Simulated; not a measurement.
# O2Pd, r2SCAN0: a self-consistent calculation at fixed positions

Program: an electronic-structure code (development build), plane waves with its own PAW datasets. The cell is a crystal's, with a point defect. It was generated, and needn't be a real material.

## Input

Lengths are in Å, energies in eV and positions fractional. Keys for the starting density, mixing and convergence are left out.

```yaml
crystal:
  lattice:
    - [3.091892, 0.019712, 0.021627]
    - [0.019712, 2.978123, -0.028021]
    - [0.038026, -0.04927, 5.268641]
  atoms:
    - { symbol: O, position: [0.012145, 0.990984, 0.244306] }
    - { symbol: O, position: [0.984737, 0.028115, 0.760849] }
    - { symbol: Pd, position: [0.972064, 0.536053, 0.491955] }
kpoints:
  mp_grid: { grid: [4, 4, 2], shift: [0, 0, 0] }
magnetization:
  spin_polarized: false
scf:
  occupations: { method: gaussian, width: 0.289 }
hamiltonian:
  pseudopotentials: { kind: paw }
  xc: r2scan0
basis:
  ecutwfc: 500
```

## Result

The hybrid ran on the mesh above. Its free energy and density were then corrected to a 6×6×4 mesh, by adding the change that an r2SCAN run showed between the two meshes.

- Free energy: -8112.8704 eV per cell, -2704.2901 eV per atom (its zero depends on the PAW datasets)
- Valence electrons: 30
- k-points at the start of the run: 20
- Spin: not polarised

Electrons near each atom are the smooth valence density's integral over a sphere (radii in Å: O 0.95, Pd 1.40). The spheres may overlap, only waves up to 11 Å⁻¹ are summed, and the values aren't ionic charges.

| Atom | Electrons |
|---|---|
| O 1 | 5.47 |
| O 2 | 5.41 |
| Pd 3 | 17.47 |

Long-wave Fourier components of the smooth valence density, as the integral over the cell of the density times exp(-iG·r), in electrons:

| h k l | d, Å | Re | Im |
|---|---|---|---|
| 0 0 1 | 5.268 | -14.5 | -0.76 |
| 1 0 0 | 3.091 | 20.4 | 2.09 |
| 0 1 0 | 2.978 | -2.55 | 2.07 |
| 1 0 1 | 2.683 | -10.4 | -2.35 |
| 1 0 -1 | 2.650 | -9.08 | -1.28 |
| 0 0 2 | 2.634 | 2.52 | 1.31 |
| 0 1 -1 | 2.613 | 9.31 | -2.76 |
| 0 1 1 | 2.571 | 11.2 | -1.86 |
| 1 1 0 | 2.159 | -1.71 | 0.10 |
| 1 -1 0 | 2.131 | -1.18 | -2.73 |
| 1 0 2 | 2.019 | 1.25 | 2.18 |
| 1 1 -1 | 2.000 | 7.45 | -0.78 |
| 1 1 1 | 1.995 | 7.81 | -0.06 |
| 0 1 -2 | 1.992 | -12.7 | 2.57 |

This state isn't known to be the ground state.
